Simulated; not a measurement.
# Rb8Te8Au8, a composed functional: a self-consistent calculation at fixed positions

Program: an electronic-structure code (development build), plane waves with its own PAW datasets. The cell is strained, with displaced atoms. It was generated, and needn't be a real material.

## Input

Lengths are in Å, energies in eV and positions fractional. Keys for the starting density, mixing and convergence are left out.

```yaml
crystal:
  lattice:
    - [9.626468, 0.000183, -0.000357]
    - [-4.813076, 8.333838, 0.000691]
    - [4.812838, 0.000747, 10.668009]
  atoms:
    - { symbol: Rb, position: [0.997601, 0.990857, 0.999445] }
    - { symbol: Rb, position: [0.968037, 0.479422, 0.002588] }
    - { symbol: Rb, position: [0.474402, 0.00599, 0.001539] }
    - { symbol: Rb, position: [0.49757, 0.498551, 0.009071] }
    - { symbol: Rb, position: [0.22568, 0.988643, 0.504946] }
    - { symbol: Rb, position: [0.261537, 0.499486, 0.497349] }
    - { symbol: Rb, position: [0.718755, 0.003554, 0.512965] }
    - { symbol: Rb, position: [0.735508, 0.481396, 0.500812] }
    - { symbol: Te, position: [0.295704, 0.3459, 0.745506] }
    - { symbol: Te, position: [0.314285, 0.824294, 0.75224] }
    - { symbol: Te, position: [0.782925, 0.304446, 0.743702] }
    - { symbol: Te, position: [0.792768, 0.828697, 0.749426] }
    - { symbol: Te, position: [0.191131, 0.157231, 0.256971] }
    - { symbol: Te, position: [0.222406, 0.65601, 0.239136] }
    - { symbol: Te, position: [0.704019, 0.15933, 0.243246] }
    - { symbol: Te, position: [0.714273, 0.666523, 0.236573] }
    - { symbol: Au, position: [0.044335, 0.316857, 0.247568] }
    - { symbol: Au, position: [0.043717, 0.831269, 0.255767] }
    - { symbol: Au, position: [0.548684, 0.338897, 0.239733] }
    - { symbol: Au, position: [0.547245, 0.828853, 0.234343] }
    - { symbol: Au, position: [0.429849, 0.176314, 0.758416] }
    - { symbol: Au, position: [0.469611, 0.663486, 0.744929] }
    - { symbol: Au, position: [0.946196, 0.165365, 0.754964] }
    - { symbol: Au, position: [0.993059, 0.713122, 0.742758] }
kpoints:
  mp_grid: { grid: [3, 2, 2], shift: [0.5, 0.0, 0.5] }
magnetization:
  spin_polarized: false
scf:
  occupations: { method: gaussian, width: 0.0186 }
  lower_state_search: "off"
hamiltonian:
  pseudopotentials: { kind: paw }
  xc: { exchange: r2scan, correlation: pbesol }
basis:
  ecutwfc: 500
```

## Result

- Free energy: -187748.6343 eV per cell, -7822.8598 eV per atom (its zero depends on the PAW datasets)
- Energy extrapolated to zero smearing: -187748.6343 eV per cell
- Valence electrons: 352
- k-points at the start of the run: 6
- Spin: not polarised

Electrons near each atom are the smooth valence density's integral over a sphere (radii in Å: Rb 1.40, Te 1.40, Au 1.40). The spheres may overlap, only waves up to 11 Å⁻¹ are summed, and the values aren't ionic charges.

| Atom | Electrons |
|---|---|
| Rb 1 | 7.46 |
| Rb 2 | 7.46 |
| Rb 3 | 7.47 |
| Rb 4 | 7.47 |
| Rb 5 | 7.46 |
| Rb 6 | 7.46 |
| Rb 7 | 7.47 |
| Rb 8 | 7.46 |
| Te 9 | 14.19 |
| Te 10 | 14.18 |
| Te 11 | 14.16 |
| Te 12 | 14.17 |
| Te 13 | 14.17 |
| Te 14 | 14.13 |
| Te 15 | 14.12 |
| Te 16 | 14.14 |
| Au 17 | 17.84 |
| Au 18 | 17.79 |
| Au 19 | 17.80 |
| Au 20 | 17.85 |
| Au 21 | 17.82 |
| Au 22 | 17.92 |
| Au 23 | 17.86 |
| Au 24 | 17.81 |

Long-wave Fourier components of the smooth valence density, as the integral over the cell of the density times exp(-iG·r), in electrons:

| h k l | d, Å | Re | Im |
|---|---|---|---|
| 0 0 1 | 10.668 | 4.18 | 0.35 |
| 0 1 0 | 8.334 | 5.03 | 0.00 |
| 1 -1 0 | 7.765 | 7.66 | 4.37 |
| 1 0 0 | 7.765 | -2.98 | -1.94 |
| 1 0 1 | 7.765 | 0.98 | -0.18 |
| 1 -1 1 | 7.764 | -1.43 | 0.54 |
| 0 1 1 | 6.568 | -1.01 | 4.12 |
| 0 1 -1 | 6.567 | 1.60 | -4.56 |
| 1 -1 -1 | 5.411 | 0.41 | -1.41 |
| 1 0 -1 | 5.411 | -6.09 | 4.16 |
| 1 0 2 | 5.410 | 5.72 | 8.59 |
| 1 -1 2 | 5.410 | -3.91 | -6.44 |
| 0 0 2 | 5.334 | -181 | -12.3 |
| 2 -1 1 | 4.813 | 1.02 | -5.97 |

This state isn't known to be the ground state.
